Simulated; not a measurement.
# Pb2W2O8, LDA: a self-consistent calculation at fixed positions

Program: an electronic-structure code (development build), plane waves with its own PAW datasets. The cell is a slab in vacuum. It was generated, and needn't be a real material.

## Input

Lengths are in Å, energies in eV and positions fractional. Keys for the starting density, mixing and convergence are left out.

```yaml
crystal:
  lattice:
    - [5.470897, 0.0, 0.0]
    - [2.934354, 6.619596, 0.0]
    - [0.0, 0.0, 20.84936799]
  atoms:
    - { symbol: Pb, position: [0.473449, 0.064411, 0.59231378] }
    - { symbol: Pb, position: [0.356086, 0.290737, 0.40768622] }
    - { symbol: W, position: [0.065434, 0.880628, 0.4697307] }
    - { symbol: W, position: [0.7659, 0.474649, 0.53200299] }
    - { symbol: O, position: [0.244976, 0.970476, 0.41217404] }
    - { symbol: O, position: [0.799439, 0.687874, 0.56916058] }
    - { symbol: O, position: [0.727835, 0.075606, 0.48268223] }
    - { symbol: O, position: [0.597018, 0.53213, 0.45369913] }
    - { symbol: O, position: [0.577497, 0.394548, 0.58547797] }
    - { symbol: O, position: [0.035041, 0.668647, 0.43397919] }
    - { symbol: O, position: [0.087046, 0.292186, 0.51918797] }
    - { symbol: O, position: [0.225873, 0.826576, 0.54701841] }
kpoints:
  mp_grid: { grid: [4, 3, 1], shift: [0.0, 0.0, 0.0] }
magnetization:
  spin_polarized: false
scf:
  occupations: { method: gaussian, width: 0.0134 }
  lower_state_search: "off"
hamiltonian:
  pseudopotentials: { kind: paw }
  xc: lda
efield:
  axis: 3
  dipole_correction: true
basis:
  ecutwfc: 420
```

## Result

- Free energy: -47905.0231 eV per cell, -3992.0853 eV per atom (its zero depends on the PAW datasets)
- Energy extrapolated to zero smearing: -47905.0231 eV per cell
- Valence electrons: 104
- k-points at the start of the run: 7
- Spin: not polarised

Electrons near each atom are the smooth valence density's integral over a sphere (radii in Å: Pb 1.40, W 1.40, O 0.95). The spheres may overlap, only waves up to 11 Å⁻¹ are summed, and the values aren't ionic charges.

| Atom | Electrons |
|---|---|
| Pb 1 | 11.66 |
| Pb 2 | 11.67 |
| W 3 | 13.78 |
| W 4 | 14.05 |
| O 5 | 5.63 |
| O 6 | 5.67 |
| O 7 | 5.67 |
| O 8 | 5.62 |
| O 9 | 5.69 |
| O 10 | 5.69 |
| O 11 | 5.76 |
| O 12 | 5.65 |

Long-wave Fourier components of the smooth valence density, as the integral over the cell of the density times exp(-iG·r), in electrons:

| h k l | d, Å | Re | Im |
|---|---|---|---|
| 0 0 1 | 20.849 | -94.4 | 0.27 |
| 0 0 2 | 10.425 | 69.3 | -0.51 |
| 0 0 3 | 6.950 | -36.8 | 0.68 |
| 0 1 0 | 6.620 | 1.41 | -3.62 |
| 0 1 1 | 6.309 | -0.93 | 1.96 |
| 0 1 -1 | 6.309 | -0.23 | 1.94 |
| 0 1 2 | 5.588 | -1.31 | 2.96 |
| 0 1 -2 | 5.588 | -1.54 | 1.22 |
| 0 0 4 | 5.212 | 6.76 | -0.73 |
| 1 1 0 | 5.109 | 0.30 | -0.09 |
| 1 0 0 | 5.002 | -3.75 | -2.40 |
| 1 1 1 | 4.962 | 3.08 | -2.36 |
| 1 1 -1 | 4.962 | -7.37 | 4.77 |
| 1 0 1 | 4.864 | -8.86 | -4.81 |

This state isn't known to be the ground state.
